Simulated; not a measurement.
# LaBi2O4IH, r2SCAN: a self-consistent calculation at fixed positions

Program: an electronic-structure code (development build), plane waves with its own PAW datasets. The cell is a crystal's, with a point defect. It was generated, and needn't be a real material. It carries a charge of +1 e.

## Input

Lengths are in Å, energies in eV and positions fractional. Keys for the starting density, mixing and convergence are left out.

```yaml
crystal:
  lattice:
    - [4.085691, -0.019373, 0.03427]
    - [-0.019373, 4.15809, -0.035368]
    - [0.082708, -0.085356, 10.057202]
  atoms:
    - { symbol: La, position: [0.000468, 0.987715, 0.000138] }
    - { symbol: Bi, position: [0.522801, 0.500023, 0.735221] }
    - { symbol: Bi, position: [0.505798, 0.48625, 0.271579] }
    - { symbol: O, position: [0.487199, 0.000764, 0.836335] }
    - { symbol: O, position: [0.997101, 0.486677, 0.850349] }
    - { symbol: O, position: [0.506134, 0.001039, 0.147671] }
    - { symbol: O, position: [0.001614, 0.482235, 0.153907] }
    - { symbol: I, position: [0.997094, 0.011718, 0.502231] }
    - { symbol: H, position: [0.620078, 0.390443, 0.515273] }
kpoints:
  mp_grid: { grid: [5, 4, 2], shift: [0.0, 0.0, 0.5] }
magnetization:
  spin_polarized: false
scf:
  occupations: { method: fermi_dirac }
  lower_state_search: "off"
hamiltonian:
  pseudopotentials: { kind: paw }
  xc: r2scan
total_charge: 1
basis:
  ecutwfc: 500
```

## Result

- Free energy: -40916.6245 eV per cell, -4546.2916 eV per atom (its zero depends on the PAW datasets)
- Energy extrapolated to zero smearing: -40916.6050 eV per cell
- Valence electrons: 82
- k-points at the start of the run: 20
- Spin: not polarised

Electrons near each atom are the smooth valence density's integral over a sphere (radii in Å: La 1.40, Bi 1.40, O 0.95, I 1.40, H 0.66). The spheres may overlap, only waves up to 11 Å⁻¹ are summed, and the values aren't ionic charges.

| Atom | Electrons |
|---|---|
| La 1 | 8.04 |
| Bi 2 | 12.51 |
| Bi 3 | 12.44 |
| O 4 | 5.59 |
| O 5 | 5.59 |
| O 6 | 5.58 |
| O 7 | 5.58 |
| I 8 | 14.97 |
| H 9 | 0.47 |

Long-wave Fourier components of the smooth valence density, as the integral over the cell of the density times exp(-iG·r), in electrons:

| h k l | d, Å | Re | Im |
|---|---|---|---|
| 0 0 1 | 10.055 | 3.09 | 0.60 |
| 0 0 2 | 5.027 | -8.17 | 0.03 |
| 0 1 0 | 4.157 | -1.97 | -2.91 |
| 1 0 0 | 4.085 | -1.86 | 2.35 |
| 0 1 -1 | 3.865 | -2.82 | 0.90 |
| 0 1 1 | 3.819 | -4.60 | 1.69 |
| 1 0 1 | 3.807 | -4.03 | -1.17 |
| 1 0 -1 | 3.763 | -2.71 | -0.76 |
| 0 0 3 | 3.352 | -19.6 | -0.81 |
| 0 1 -2 | 3.231 | 30.6 | 1.51 |
| 1 0 2 | 3.196 | 31.7 | -1.13 |
| 0 1 2 | 3.178 | 30.0 | -1.19 |
| 1 0 -2 | 3.145 | 30.0 | -0.24 |
| 1 -1 0 | 2.927 | 11.2 | -1.39 |

This state isn't known to be the ground state.
